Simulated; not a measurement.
# Cu4Si2Zr3, r2SCANh: a self-consistent calculation at fixed positions

Program: an electronic-structure code (development build), plane waves with its own PAW datasets. The cell is strained, with displaced atoms. It was generated, and needn't be a real material.

## Input

Lengths are in Å, energies in eV and positions fractional. Keys for the starting density, mixing and convergence are left out.

```yaml
crystal:
  lattice:
    - [3.087639, 5.621891, -0.147682]
    - [-3.121263, 5.641304, -0.106418]
    - [-0.025774, -0.091633, 4.00218]
  atoms:
    - { symbol: Cu, position: [0.980121, 0.004929, 0.506643] }
    - { symbol: Cu, position: [0.238086, 0.759686, 0.010644] }
    - { symbol: Cu, position: [0.746572, 0.003867, 0.990093] }
    - { symbol: Cu, position: [0.014262, 0.251544, 0.038795] }
    - { symbol: Si, position: [0.32506, 0.390503, 0.014007] }
    - { symbol: Si, position: [0.696082, 0.668594, 0.053323] }
    - { symbol: Zr, position: [0.550525, 0.439275, 0.516061] }
    - { symbol: Zr, position: [0.405957, 0.963274, 0.518174] }
    - { symbol: Zr, position: [0.999865, 0.565947, 0.509756] }
kpoints:
  mp_grid: { grid: [2, 2, 3], shift: [0, 0, 0] }
magnetization:
  spin_polarized: false
scf:
  occupations: { method: gaussian, width: 0.1484 }
hamiltonian:
  pseudopotentials: { kind: paw }
  xc: r2scanh
basis:
  ecutwfc: 500
```

## Result

The hybrid ran on the mesh above. Its free energy and density were then corrected to a 4×4×5 mesh, by adding the change that an r2SCAN run showed between the two meshes.

- Free energy: -40386.5992 eV per cell, -4487.3999 eV per atom (its zero depends on the PAW datasets)
- Valence electrons: 120
- k-points at the start of the run: 8
- Spin: not polarised

Electrons near each atom are the smooth valence density's integral over a sphere (radii in Å: Cu 1.40, Si 1.40, Zr 1.40). The spheres may overlap, only waves up to 11 Å⁻¹ are summed, and the values aren't ionic charges.

| Atom | Electrons |
|---|---|
| Cu 1 | 18.82 |
| Cu 2 | 19.03 |
| Cu 3 | 18.74 |
| Cu 4 | 18.79 |
| Si 5 | 3.92 |
| Si 6 | 3.82 |
| Zr 7 | 10.13 |
| Zr 8 | 9.96 |
| Zr 9 | 10.22 |

Long-wave Fourier components of the smooth valence density, as its integral over the cell times exp(-iG·r), in electrons:

| h k l | d, Å | Re | Im |
|---|---|---|---|
| 1 1 0 | 5.627 | 25.0 | 0.09 |
| 0 1 0 | 5.451 | 24.0 | 2.12 |
| 1 0 0 | 5.421 | 26.0 | -1.49 |
| 0 0 1 | 3.999 | 12.5 | -2.03 |
| 1 1 -1 | 3.332 | 5.93 | 1.27 |
| 1 0 -1 | 3.271 | 6.15 | 2.14 |
| 0 1 -1 | 3.240 | 7.07 | -2.58 |
| 1 2 0 | 3.220 | -0.97 | 18.6 |
| 0 1 1 | 3.208 | 2.35 | 0.68 |
| 2 1 0 | 3.201 | -10.3 | -17.4 |
| 1 1 1 | 3.192 | -3.22 | 1.39 |
| 1 0 1 | 3.168 | 2.45 | -5.30 |
| 1 -1 0 | 3.104 | -3.81 | 21.8 |
| 2 2 0 | 2.814 | 7.63 | 8.62 |

This state isn't known to be the ground state.
